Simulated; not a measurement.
# SnP, r2SCAN: a self-consistent calculation at fixed positions

Program: an electronic-structure code (development build), plane waves with its own PAW datasets. The cell is a known structure type with other elements put in, then strained and with its atoms displaced. It was generated, and needn't be a real material.

## Input

Lengths are in Å, energies in eV and positions fractional. Keys for the starting density, mixing and convergence are left out.

```yaml
crystal:
  lattice:
    - [0.006439, 2.813318, 2.808221]
    - [2.804717, 0.001152, 2.813509]
    - [2.794204, 2.808093, 0.011665]
  atoms:
    - { symbol: Sn, position: [0.827307, 0.078534, 0.075519] }
    - { symbol: P, position: [0.509248, 0.495641, 0.477471] }
kpoints:
  mp_grid: { grid: [6, 6, 6], shift: [0.0, 0.5, 0.0] }
magnetization:
  spin_polarized: false
scf:
  occupations: { method: fermi_dirac }
  lower_state_search: "off"
hamiltonian:
  pseudopotentials: { kind: paw }
  xc: r2scan
basis:
  ecutwfc: 500
```

## Result

- Free energy: -6797.2839 eV per cell, -3398.6419 eV per atom (its zero depends on the PAW datasets)
- Energy extrapolated to zero smearing: -6797.2690 eV per cell
- Valence electrons: 19
- k-points at the start of the run: 108
- Spin: not polarised

Electrons near each atom are the smooth valence density's integral over a sphere (radii in Å: Sn 1.40, P 1.39). The spheres may overlap, only waves up to 11 Å⁻¹ are summed, and the values aren't ionic charges.

| Atom | Electrons |
|---|---|
| Sn 1 | 12.33 |
| P 2 | 4.63 |

Long-wave Fourier components of the smooth valence density, as the integral over the cell of the density times exp(-iG·r), in electrons:

| h k l | d, Å | Re | Im |
|---|---|---|---|
| 1 1 1 | 3.245 | 6.48 | 0.77 |
| 0 1 0 | 3.243 | 5.52 | -4.15 |
| 1 0 0 | 3.235 | 2.01 | 7.74 |
| 0 0 1 | 3.227 | 5.61 | -4.22 |
| 1 0 1 | 2.810 | 7.84 | 4.52 |
| 1 1 0 | 2.805 | 7.91 | 4.22 |
| 0 1 1 | 2.796 | 5.86 | -5.98 |
| 2 1 1 | 1.988 | 2.12 | 4.87 |
| 1 2 1 | 1.986 | 5.04 | -1.85 |
| 1 -1 0 | 1.984 | 0.18 | 5.14 |
| 0 1 -1 | 1.983 | 5.43 | -0.13 |
| 1 1 2 | 1.981 | 5.05 | -1.73 |
| 1 0 -1 | 1.974 | 0.26 | 5.08 |
| 2 2 1 | 1.695 | 3.21 | 2.61 |

This state isn't known to be the ground state.
